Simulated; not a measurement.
# Tm2Ga2Sn, r2SCAN: a self-consistent calculation at fixed positions

Program: an electronic-structure code (development build), plane waves with its own PAW datasets. The cell is a known structure type with other elements put in, at an estimated volume. It was generated, and needn't be a real material.

## Input

Lengths are in Å, energies in eV and positions fractional. Keys for the starting density, mixing and convergence are left out.

```yaml
crystal:
  lattice:
    - [0.0, 0.0, 4.197729]
    - [4.453766, -3.022386, 2.098865]
    - [4.453766, 3.022386, -2.098865]
  atoms:
    - { symbol: Tm, position: [0.5, 0.71287, 0.71287] }
    - { symbol: Tm, position: [0.5, 0.28713, 0.28713] }
    - { symbol: Ga, position: [0.7899, 0.7101, 0.2899] }
    - { symbol: Ga, position: [0.2101, 0.2899, 0.7101] }
    - { symbol: Sn, position: [0.0, 0.0, 0.0] }
kpoints:
  mp_grid: { grid: [5, 4, 4], shift: [0.5, 0.0, 0.0] }
magnetization:
  spin_polarized: false
scf:
  occupations: { method: fermi_dirac, width: 0.0589 }
  lower_state_search: standard
hamiltonian:
  pseudopotentials: { kind: paw }
  xc: r2scan
basis:
  ecutwfc: 500
```

## Result

- Free energy: -39465.7770 eV per cell, -7893.1554 eV per atom (its zero depends on the PAW datasets)
- Energy extrapolated to zero smearing: -39465.6366 eV per cell
- Valence electrons: 86
- k-points at the start of the run: 27
- Spin: not polarised

Electrons near each atom are the smooth valence density's integral over a sphere (radii in Å: Tm 1.40, Ga 1.40, Sn 1.40). The spheres may overlap, only waves up to 11 Å⁻¹ are summed, and the values aren't ionic charges.

| Atom | Electrons |
|---|---|
| Tm 1 | 20.90 |
| Tm 2 | 20.90 |
| Ga 3 | 12.26 |
| Ga 4 | 12.26 |
| Sn 5 | 12.38 |

Long-wave Fourier components of the smooth valence density, as its integral over the cell times exp(-iG·r), in electrons:

| h k l | d, Å | Re | Im |
|---|---|---|---|
| 0 0 1 | 5.002 | -3.38 | 0.00 |
| 0 1 0 | 5.002 | -3.38 | 0.00 |
| 0 1 1 | 4.454 | -1.41 | 0.00 |
| 1 0 -1 | 3.797 | -2.57 | 0.00 |
| 1 1 0 | 3.797 | -2.57 | 0.00 |
| 1 0 0 | 3.448 | -19.8 | 0.00 |
| 1 1 -1 | 3.448 | -19.8 | 0.00 |
| 0 1 -1 | 3.022 | 23.8 | 0.00 |
| 1 0 -2 | 2.726 | 38.4 | 0.00 |
| 1 2 0 | 2.726 | 38.4 | 0.00 |
| 1 1 1 | 2.726 | 38.4 | 0.00 |
| 1 -1 -1 | 2.726 | 38.4 | 0.00 |
| 0 1 2 | 2.665 | 22.0 | 0.00 |
| 0 2 1 | 2.665 | 22.0 | 0.00 |

This state isn't known to be the ground state.
